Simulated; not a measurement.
# NaO2Rh, a composed functional: a self-consistent calculation at fixed positions

Program: an electronic-structure code (development build), plane waves with its own PAW datasets. The cell is strained, with displaced atoms. It was generated, and needn't be a real material.

## Input

Lengths are in Å, energies in eV and positions fractional. Keys for the starting density, mixing and convergence are left out.

```yaml
crystal:
  lattice:
    - [2.931314, -0.004687, 0.004408]
    - [-1.469716, 2.617298, 0.015775]
    - [0.010073, -1.708605, 4.97865]
  atoms:
    - { symbol: Na, position: [0.011275, 0.991709, 0.991247] }
    - { symbol: O, position: [0.256747, 0.451061, 0.695733] }
    - { symbol: O, position: [0.826045, 0.602237, 0.298767] }
    - { symbol: Rh, position: [0.45361, 0.006729, 0.501987], spin: 1.0 }
kpoints:
  mp_grid: { grid: [4, 4, 2], shift: [0, 0, 0] }
magnetization:
  spin_polarized: true
scf:
  occupations: { method: fermi_dirac }
hamiltonian:
  pseudopotentials: { kind: paw }
  xc: { exchange: pbe, correlation: pbe, exx: { coeff: 0.387 } }
basis:
  ecutwfc: 420
```

## Result

The hybrid ran on the mesh above. Its free energy and density were then corrected to a 7×7×4 mesh, by adding the change that a PBE run showed between the two meshes.

- Free energy: -9025.0521 eV per cell, -2256.2630 eV per atom (its zero depends on the PAW datasets)
- Valence electrons: 38
- k-points at the start of the run: 20
- Spin: collinear, with every site's spin moment under 0.01 μB

Electrons near each atom are the smooth valence density's integral over a sphere (radii in Å: Na 1.40, O 0.95, Rh 1.40). The spheres may overlap, only waves up to 11 Å⁻¹ are summed, and the values aren't ionic charges.

| Atom | Electrons |
|---|---|
| Na 1 | 8.71 |
| O 2 | 5.95 |
| O 3 | 5.93 |
| Rh 4 | 17.56 |

Long-wave Fourier components of the smooth valence density, as the integral over the cell of the density times exp(-iG·r), in electrons:

| h k l | d, Å | Re | Im |
|---|---|---|---|
| 0 0 1 | 4.990 | -9.67 | 0.54 |
| 0 1 -1 | 2.570 | -4.23 | 0.50 |
| 1 -1 0 | 2.526 | -0.44 | -3.86 |
| 1 0 0 | 2.521 | -0.83 | -3.41 |
| 0 0 2 | 2.495 | 8.65 | 0.23 |
| 0 1 0 | 2.479 | 8.13 | 1.11 |
| 1 -1 1 | 2.420 | 6.63 | 2.90 |
| 1 0 -1 | 2.410 | 6.89 | 3.91 |
| 0 1 -2 | 2.130 | 19.3 | -1.75 |
| 1 0 1 | 2.119 | 18.1 | 0.52 |
| 1 -1 -1 | 2.117 | 17.8 | 0.86 |
| 0 1 1 | 1.983 | 2.83 | 0.29 |
| 1 -1 2 | 1.942 | 1.23 | -2.16 |
| 1 0 -2 | 1.934 | 1.33 | -3.62 |

This state isn't known to be the ground state.
